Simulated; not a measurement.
# SbO, PBE: a self-consistent calculation at fixed positions

Program: an electronic-structure code (development build), plane waves with its own PAW datasets. The system is an isolated atom, molecule or cluster in a periodic box.

## Input

Lengths are in Å, energies in eV and positions fractional. Keys for the starting density, mixing and convergence are left out.

```yaml
crystal:
  lattice:
    - [12.518003, 0.0, 0.0]
    - [0.0, 12.518003, 0.0]
    - [0.0, 0.0, 12.518003]
  atoms:
    - { symbol: Sb, position: [0.5, 0.5, 0.424288788], spin: 1.0 }
    - { symbol: O, position: [0.5, 0.5, 0.575711212] }
kpoints:
  mp_grid: { grid: [1, 1, 1], shift: [0.0, 0.0, 0.0] }
magnetization:
  spin_polarized: true
scf:
  occupations: { method: gaussian, width: 0.0744 }
hamiltonian:
  pseudopotentials: { kind: paw }
  xc: pbe
basis:
  ecutwfc: 420
```

## Result

- Free energy: -7048.4733 eV per cell, -3524.2366 eV per atom (its zero depends on the PAW datasets)
- Energy extrapolated to zero smearing: -7048.4523 eV per cell
- Valence electrons: 21
- k-points at the start of the run: 1
- Spin: collinear
- Total spin moment of the cell: about 1.0 μB

Electrons near each atom are the smooth valence density's integral over a sphere (radii in Å: Sb 1.40, O 0.95). The spheres may overlap, only waves up to 11 Å⁻¹ are summed, and the values aren't ionic charges. The spin moments are the program's own, from other spheres that don't overlap.

| Atom | Electrons | Spin moment, μB |
|---|---|---|
| Sb 1 | 13.11 | 0.07 |
| O 2 | 5.48 | 0.16 |

Long-wave Fourier components of the smooth valence density, as its integral over the cell times exp(-iG·r), in electrons:

| h k l | d, Å | Re | Im |
|---|---|---|---|
| 0 0 1 | 12.518 | -18.0 | -3.59 |
| 0 1 0 | 12.518 | -20.3 | 0.00 |
| 1 0 0 | 12.518 | -20.3 | 0.00 |
| 0 1 1 | 8.852 | 17.5 | 3.43 |
| 0 1 -1 | 8.852 | 17.5 | -3.43 |
| 1 0 1 | 8.852 | 17.5 | 3.43 |
| 1 0 -1 | 8.852 | 17.5 | -3.43 |
| 1 1 0 | 8.852 | 19.7 | 0.00 |
| 1 -1 0 | 8.852 | 19.7 | 0.00 |
| 1 1 1 | 7.227 | -17.0 | -3.29 |
| 1 1 -1 | 7.227 | -17.0 | 3.29 |
| 1 -1 1 | 7.227 | -17.0 | -3.29 |
| 1 -1 -1 | 7.227 | -17.0 | 3.29 |
| 0 0 2 | 6.259 | 10.7 | 5.59 |

This state isn't known to be the ground state.
